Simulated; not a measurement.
# BiBa2Sb2, a composed functional: a self-consistent calculation at fixed positions

Program: an electronic-structure code (development build), plane waves with its own PAW datasets. The cell is disordered. It was generated, and needn't be a real material.

## Input

Lengths are in Å, energies in eV and positions fractional. Keys for the starting density, mixing and convergence are left out.

```yaml
crystal:
  lattice:
    - [5.075615, 0.87549, -0.702062]
    - [0.807077, 6.575102, -0.355662]
    - [0.967041, 0.394637, 5.668499]
  atoms:
    - { symbol: Bi, position: [0.330291, 0.613218, 0.933843] }
    - { symbol: Ba, position: [0.079593, 0.900013, 0.430583] }
    - { symbol: Ba, position: [0.542563, 0.058915, 0.953084] }
    - { symbol: Sb, position: [0.917987, 0.39608, 0.849702] }
    - { symbol: Sb, position: [0.546823, 0.350584, 0.443897] }
kpoints:
  mp_grid: { grid: [4, 3, 3], shift: [0.5, 0.0, 0.0] }
magnetization:
  spin_polarized: false
scf:
  occupations: { method: fermi_dirac }
  lower_state_search: "off"
hamiltonian:
  pseudopotentials: { kind: paw }
  xc: { exchange: r2scan, correlation: pbe }
basis:
  ecutwfc: 500
```

## Result

- Free energy: -37336.2699 eV per cell, -7467.2540 eV per atom (its zero depends on the PAW datasets)
- Energy extrapolated to zero smearing: -37336.2236 eV per cell
- Valence electrons: 65
- k-points at the start of the run: 18
- Spin: not polarised

Electrons near each atom are the smooth valence density's integral over a sphere (radii in Å: Bi 1.40, Ba 1.40, Sb 1.40). The spheres may overlap, only waves up to 11 Å⁻¹ are summed, and the values aren't ionic charges.

| Atom | Electrons |
|---|---|
| Bi 1 | 12.93 |
| Ba 2 | 7.37 |
| Ba 3 | 7.42 |
| Sb 4 | 13.04 |
| Sb 5 | 13.06 |

Long-wave Fourier components of the smooth valence density, as its integral over the cell times exp(-iG·r), in electrons:

| h k l | d, Å | Re | Im |
|---|---|---|---|
| 0 1 0 | 6.341 | -14.9 | -8.64 |
| 0 0 1 | 5.757 | 7.12 | 9.96 |
| 1 0 0 | 4.967 | -7.33 | -2.12 |
| 1 1 0 | 4.619 | 16.5 | 4.47 |
| 0 1 1 | 4.315 | -3.97 | -2.43 |
| 0 1 -1 | 4.212 | -6.80 | 14.5 |
| 1 0 1 | 3.825 | 1.27 | 1.43 |
| 1 0 -1 | 3.700 | 3.28 | -10.2 |
| 1 1 1 | 3.692 | -1.69 | -12.0 |
| 1 1 -1 | 3.520 | -16.9 | -0.83 |
| 1 -1 0 | 3.452 | -11.0 | -3.28 |
| 0 2 0 | 3.171 | 4.61 | 10.3 |
| 1 2 0 | 3.117 | -8.93 | 8.27 |
| 1 -1 1 | 2.974 | -21.8 | 7.67 |

This state isn't known to be the ground state.
